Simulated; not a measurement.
# CaO3, a composed functional: a self-consistent calculation at fixed positions

Program: an electronic-structure code (development build), plane waves with its own PAW datasets. The cell is a known structure type with other elements put in, at an estimated volume. It was generated, and needn't be a real material.

## Input

Lengths are in Å, energies in eV and positions fractional. Keys for the starting density, mixing and convergence are left out.

```yaml
crystal:
  lattice:
    - [4.185827, 0.0, 0.0]
    - [0.0, 4.185827, 0.0]
    - [0.0, 0.0, 4.185827]
  atoms:
    - { symbol: Ca, position: [0.0, 0.0, 0.0] }
    - { symbol: O, position: [0.5, 0.0, 0.0] }
    - { symbol: O, position: [0.0, 0.5, 0.0] }
    - { symbol: O, position: [0.0, 0.0, 0.5] }
kpoints:
  mp_grid: { grid: [4, 4, 4], shift: [0.0, 0.0, 0.0] }
magnetization:
  spin_polarized: false
scf:
  occupations: { method: cold, width: 0.0168 }
  lower_state_search: "off"
hamiltonian:
  pseudopotentials: { kind: paw }
  xc: { exchange: { rpbe: 0.63, pbe: 0.37 }, correlation: lyp }
basis:
  ecutwfc: 420
```

## Result

- Free energy: -3520.2306 eV per cell, -880.0577 eV per atom (its zero depends on the PAW datasets)
- Energy extrapolated to zero smearing: -3520.2301 eV per cell
- Valence electrons: 28
- k-points at the start of the run: 10
- Spin: not polarised

Electrons near each atom are the smooth valence density's integral over a sphere (radii in Å: Ca 1.40, O 0.95). The spheres may overlap, only waves up to 11 Å⁻¹ are summed, and the values aren't ionic charges.

| Atom | Electrons |
|---|---|
| Ca 1 | 9.32 |
| O 2 | 5.32 |
| O 3 | 5.32 |
| O 4 | 5.32 |

Long-wave Fourier components of the smooth valence density, as its integral over the cell times exp(-iG·r), in electrons:

| h k l | d, Å | Re | Im |
|---|---|---|---|
| 0 0 1 | 4.186 | 12.2 | 0.00 |
| 0 1 0 | 4.186 | 12.2 | 0.00 |
| 1 0 0 | 4.186 | 12.2 | 0.00 |
| 0 1 1 | 2.960 | 1.35 | 0.00 |
| 0 1 -1 | 2.960 | 1.35 | 0.00 |
| 1 0 1 | 2.960 | 1.35 | 0.00 |
| 1 0 -1 | 2.960 | 1.35 | 0.00 |
| 1 1 0 | 2.960 | 1.35 | 0.00 |
| 1 -1 0 | 2.960 | 1.35 | 0.00 |
| 1 1 1 | 2.417 | -6.25 | 0.00 |
| 1 1 -1 | 2.417 | -6.25 | 0.00 |
| 1 -1 1 | 2.417 | -6.25 | 0.00 |
| 1 -1 -1 | 2.417 | -6.25 | 0.00 |
| 0 0 2 | 2.093 | 13.2 | 0.00 |

This state isn't known to be the ground state.
